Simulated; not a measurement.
# CmAs, PBE: a self-consistent calculation at fixed positions

Program: an electronic-structure code (development build), plane waves with its own PAW datasets. The cell is a known structure type with other elements put in, at an estimated volume. It was generated, and needn't be a real material.

## Input

Lengths are in Å, energies in eV and positions fractional. Keys for the starting density, mixing and convergence are left out.

```yaml
crystal:
  lattice:
    - [0.0, 3.159259, 3.159259]
    - [3.159259, 0.0, 3.159259]
    - [3.159259, 3.159259, 0.0]
  atoms:
    - { symbol: Cm, position: [0.0, 0.0, 0.0] }
    - { symbol: As, position: [0.5, 0.5, 0.5] }
kpoints:
  mp_grid: { grid: [5, 5, 5], shift: [0.0, 0.0, 0.0] }
magnetization:
  spin_polarized: false
scf:
  occupations: { method: methfessel_paxton, width: 0.126 }
  lower_state_search: "off"
hamiltonian:
  pseudopotentials: { kind: paw }
  xc: pbe
basis:
  ecutwfc: 420
```

## Result

- Free energy: -21047.2816 eV per cell, -10523.6408 eV per atom (its zero depends on the PAW datasets)
- Energy extrapolated to zero smearing: -21047.2614 eV per cell
- Valence electrons: 33
- k-points at the start of the run: 10
- Spin: not polarised

Electrons near each atom are the smooth valence density's integral over a sphere (radii in Å: Cm 1.40, As 1.40). The spheres may overlap, only waves up to 11 Å⁻¹ are summed, and the values aren't ionic charges.

| Atom | Electrons |
|---|---|
| Cm 1 | 15.34 |
| As 2 | 13.97 |

Long-wave Fourier components of the smooth valence density, as its integral over the cell times exp(-iG·r), in electrons:

| h k l | d, Å | Re | Im |
|---|---|---|---|
| 0 1 0 | 3.648 | 0.08 | 0.00 |
| 1 0 0 | 3.648 | 0.08 | 0.00 |
| 0 0 1 | 3.648 | 0.08 | 0.00 |
| 1 1 1 | 3.648 | 0.08 | 0.00 |
| 0 1 1 | 3.159 | 20.5 | 0.00 |
| 1 0 1 | 3.159 | 20.5 | 0.00 |
| 1 1 0 | 3.159 | 20.5 | 0.00 |
| 1 -1 0 | 2.234 | 14.6 | 0.00 |
| 0 1 -1 | 2.234 | 14.6 | 0.00 |
| 1 0 -1 | 2.234 | 14.6 | 0.00 |
| 1 2 1 | 2.234 | 14.6 | 0.00 |
| 2 1 1 | 2.234 | 14.6 | 0.00 |
| 1 1 2 | 2.234 | 14.6 | 0.00 |
| 0 1 2 | 1.905 | -1.64 | 0.00 |

This state isn't known to be the ground state.
